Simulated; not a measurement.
# Sn2In2Sr3, r2SCAN0: a self-consistent calculation at fixed positions

Program: an electronic-structure code (development build), plane waves with its own PAW datasets. The cell is a known structure type with other elements put in, then strained and with its atoms displaced. It was generated, and needn't be a real material.

## Input

Lengths are in Å, energies in eV and positions fractional. Keys for the starting density, mixing and convergence are left out.

```yaml
crystal:
  lattice:
    - [0.015924, -0.069794, 5.146213]
    - [4.722946, 0.012547, 0.014382]
    - [2.381323, 10.319468, -2.705637]
  atoms:
    - { symbol: Sn, position: [0.355721, 0.633404, 0.723669] }
    - { symbol: Sn, position: [0.651943, 0.347874, 0.282676] }
    - { symbol: In, position: [0.427954, 0.070608, 0.869607] }
    - { symbol: In, position: [0.58416, 0.924459, 0.129199] }
    - { symbol: Sr, position: [0.987305, 0.523787, 0.005237] }
    - { symbol: Sr, position: [0.196956, 0.793923, 0.375823] }
    - { symbol: Sr, position: [0.820211, 0.194581, 0.622309] }
kpoints:
  mp_grid: { grid: [3, 3, 1], shift: [0, 0, 0] }
magnetization:
  spin_polarized: false
scf:
  occupations: { method: fermi_dirac }
hamiltonian:
  pseudopotentials: { kind: paw }
  xc: r2scan0
basis:
  ecutwfc: 500
```

## Result

The hybrid ran on the mesh above. Its free energy and density were then corrected to a 4×4×2 mesh, by adding the change that an r2SCAN run showed between the two meshes.

- Free energy: -33969.6370 eV per cell, -4852.8053 eV per atom (its zero depends on the PAW datasets)
- Valence electrons: 84
- k-points at the start of the run: 5
- Spin: not polarised

Electrons near each atom are the smooth valence density's integral over a sphere (radii in Å: Sn 1.40, In 1.40, Sr 1.40). The spheres may overlap, only waves up to 11 Å⁻¹ are summed, and the values aren't ionic charges.

| Atom | Electrons |
|---|---|
| Sn 1 | 12.31 |
| Sn 2 | 12.30 |
| In 3 | 11.57 |
| In 4 | 11.56 |
| Sr 5 | 7.94 |
| Sr 6 | 7.95 |
| Sr 7 | 7.95 |

Long-wave Fourier components of the smooth valence density, as its integral over the cell times exp(-iG·r), in electrons:

| h k l | d, Å | Re | Im |
|---|---|---|---|
| 0 0 1 | 10.275 | 8.10 | -0.22 |
| 0 0 2 | 5.138 | -15.2 | 0.36 |
| 1 0 -1 | 5.023 | -22.8 | 1.37 |
| 1 0 0 | 4.959 | -19.4 | 1.30 |
| 0 1 1 | 4.608 | 4.03 | 1.27 |
| 0 1 0 | 4.597 | 1.98 | 0.64 |
| 1 0 -2 | 4.168 | 4.31 | 2.30 |
| 1 0 1 | 4.061 | 8.28 | 0.20 |
| 0 1 2 | 3.898 | 7.77 | 1.22 |
| 0 1 -1 | 3.878 | 6.86 | 1.84 |
| 1 1 0 | 3.490 | 6.78 | 1.19 |
| 1 -1 -1 | 3.468 | 6.99 | -2.58 |
| 0 0 3 | 3.425 | 9.43 | -1.14 |
| 1 1 -1 | 3.319 | -27.4 | 0.52 |

This state isn't known to be the ground state.
